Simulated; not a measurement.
# CuO2Ca2Cl2, PBE: a self-consistent calculation at fixed positions

Program: an electronic-structure code (development build), plane waves with its own PAW datasets. The cell matches entry 2002174 of the Crystallography Open Database, at 1.015 times its volume per atom.

## Input

Lengths are in Å, energies in eV and positions fractional. Keys for the starting density, mixing and convergence are left out.

```yaml
crystal:
  lattice:
    - [0.0, 3.885799, 0.0]
    - [3.885799, 0.0, 0.0]
    - [1.942899, 1.942899, -7.525845]
  atoms:
    - { symbol: Cu, position: [0.0, 0.0, 0.0], spin: 1.0 }
    - { symbol: O, position: [0.5, 0.0, 0.0] }
    - { symbol: O, position: [0.0, 0.5, 0.0] }
    - { symbol: Ca, position: [0.3957, 0.3957, 0.2086] }
    - { symbol: Ca, position: [0.6043, 0.6043, 0.7914] }
    - { symbol: Cl, position: [0.1826, 0.1826, 0.6348] }
    - { symbol: Cl, position: [0.8174, 0.8174, 0.3652] }
kpoints:
  mp_grid: { grid: [5, 5, 3], shift: [0.5, 0.5, 0.0] }
magnetization:
  spin_polarized: true
scf:
  occupations: { method: gaussian, width: 0.0219 }
hamiltonian:
  pseudopotentials: { kind: paw }
  xc: pbe
basis:
  ecutwfc: 420
```

## Result

- Free energy: -13562.0076 eV per cell, -1937.4297 eV per atom (its zero depends on the PAW datasets)
- Energy extrapolated to zero smearing: -13562.0072 eV per cell
- Valence electrons: 65
- k-points at the start of the run: 24
- Spin: collinear
- Total spin moment of the cell: about 0.1 μB

Electrons near each atom are the smooth valence density's integral over a sphere (radii in Å: Cu 1.40, O 0.95, Ca 1.40, Cl 1.28). The spheres may overlap, only waves up to 11 Å⁻¹ are summed, and the values aren't ionic charges. The spin moments are the program's own, from other spheres that don't overlap.

| Atom | Electrons | Spin moment, μB |
|---|---|---|
| Cu 1 | 19.18 | 0.03 |
| O 2 | 5.68 | 0.00 |
| O 3 | 5.68 | 0.00 |
| Ca 4 | 8.45 | 0.00 |
| Ca 5 | 8.45 | 0.00 |
| Cl 6 | 6.25 | 0.00 |
| Cl 7 | 6.25 | 0.00 |

Long-wave Fourier components of the smooth valence density, as its integral over the cell times exp(-iG·r), in electrons:

| h k l | d, Å | Re | Im |
|---|---|---|---|
| 0 0 1 | 7.526 | 25.8 | 0.00 |
| 0 0 2 | 3.763 | 13.4 | 0.00 |
| 0 1 1 | 3.762 | 9.04 | 0.00 |
| 1 0 1 | 3.762 | 9.04 | 0.00 |
| 0 1 0 | 3.762 | 9.04 | 0.00 |
| 1 0 0 | 3.762 | 9.04 | 0.00 |
| 0 1 2 | 3.072 | 11.9 | 0.00 |
| 0 1 -1 | 3.072 | 11.9 | 0.00 |
| 1 0 2 | 3.072 | 11.9 | 0.00 |
| 1 0 -1 | 3.072 | 11.9 | 0.00 |
| 1 1 1 | 2.748 | 21.9 | 0.00 |
| 1 -1 0 | 2.748 | 21.9 | 0.00 |
| 1 1 0 | 2.581 | 4.29 | 0.00 |
| 1 1 2 | 2.581 | 4.29 | 0.00 |

This state isn't known to be the ground state.
